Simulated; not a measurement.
# Y8Hg8, PBE: a self-consistent calculation at fixed positions

Program: an electronic-structure code (development build), plane waves with its own PAW datasets. The cell is disordered. It was generated, and needn't be a real material.

## Input

Lengths are in Å, energies in eV and positions fractional. Keys for the starting density, mixing and convergence are left out.

```yaml
crystal:
  lattice:
    - [7.784066, 0.226644, -0.728885]
    - [-0.392898, 6.627525, -1.062523]
    - [-1.027323, -0.691031, 8.010384]
  atoms:
    - { symbol: "Y", position: [0.622559, 0.649776, 0.019914] }
    - { symbol: "Y", position: [0.66944, 0.470525, 0.355833] }
    - { symbol: "Y", position: [0.491181, 0.794153, 0.660985] }
    - { symbol: "Y", position: [0.187254, 0.184556, 0.800335] }
    - { symbol: "Y", position: [0.115212, 0.526274, 0.493393] }
    - { symbol: "Y", position: [0.467257, 0.243491, 0.572911] }
    - { symbol: "Y", position: [0.222801, 0.750473, 0.908091] }
    - { symbol: "Y", position: [0.858978, 0.467178, 0.750525] }
    - { symbol: Hg, position: [0.917868, 0.217165, 0.195906] }
    - { symbol: Hg, position: [0.861995, 0.920905, 0.712009] }
    - { symbol: Hg, position: [0.178399, 0.928626, 0.429277] }
    - { symbol: Hg, position: [0.679736, 0.210839, 0.917077] }
    - { symbol: Hg, position: [0.97516, 0.836184, 0.122787] }
    - { symbol: Hg, position: [0.459163, 0.831225, 0.305813] }
    - { symbol: Hg, position: [0.82497, 0.879112, 0.380269] }
    - { symbol: Hg, position: [0.425373, 0.122053, 0.14358] }
kpoints:
  mp_grid: { grid: [3, 3, 3], shift: [0.5, 0.0, 0.0] }
magnetization:
  spin_polarized: false
scf:
  occupations: { method: fermi_dirac }
  lower_state_search: "off"
hamiltonian:
  pseudopotentials: { kind: paw }
  xc: pbe
basis:
  ecutwfc: 420
```

## Result

- Free energy: -141292.8443 eV per cell, -8830.8028 eV per atom (its zero depends on the PAW datasets)
- Energy extrapolated to zero smearing: -141292.5948 eV per cell
- Valence electrons: 248
- k-points at the start of the run: 14
- Spin: not polarised

Electrons near each atom are the smooth valence density's integral over a sphere (radii in Å: Y 1.40, Hg 1.40). The spheres may overlap, only waves up to 11 Å⁻¹ are summed, and the values aren't ionic charges.

| Atom | Electrons |
|---|---|
| Y 1 | 9.05 |
| Y 2 | 9.04 |
| Y 3 | 9.04 |
| Y 4 | 8.92 |
| Y 5 | 8.96 |
| Y 6 | 9.02 |
| Y 7 | 9.03 |
| Y 8 | 9.04 |
| Hg 9 | 18.80 |
| Hg 10 | 18.79 |
| Hg 11 | 18.93 |
| Hg 12 | 18.81 |
| Hg 13 | 18.95 |
| Hg 14 | 18.93 |
| Hg 15 | 18.89 |
| Hg 16 | 18.75 |

Long-wave Fourier components of the smooth valence density, as its integral over the cell times exp(-iG·r), in electrons:

| h k l | d, Å | Re | Im |
|---|---|---|---|
| 0 0 1 | 7.670 | -2.64 | -28.3 |
| 1 0 0 | 7.610 | 8.45 | 24.9 |
| 0 1 0 | 6.523 | 58.0 | 18.0 |
| 1 0 -1 | 6.159 | 0.14 | 11.7 |
| 0 1 -1 | 5.696 | -14.4 | -4.04 |
| 1 -1 0 | 5.133 | -0.34 | -18.1 |
| 1 0 1 | 4.870 | -7.89 | 15.6 |
| 1 1 -1 | 4.822 | 27.3 | 6.30 |
| 1 1 0 | 4.790 | 15.5 | 4.59 |
| 0 1 1 | 4.464 | 7.98 | -43.3 |
| 1 -1 1 | 4.337 | -18.0 | -5.55 |
| 1 -1 -1 | 4.199 | -8.31 | -8.60 |
| 0 0 2 | 3.835 | -18.1 | 7.19 |
| 2 0 0 | 3.805 | 11.5 | 24.1 |

This state isn't known to be the ground state.
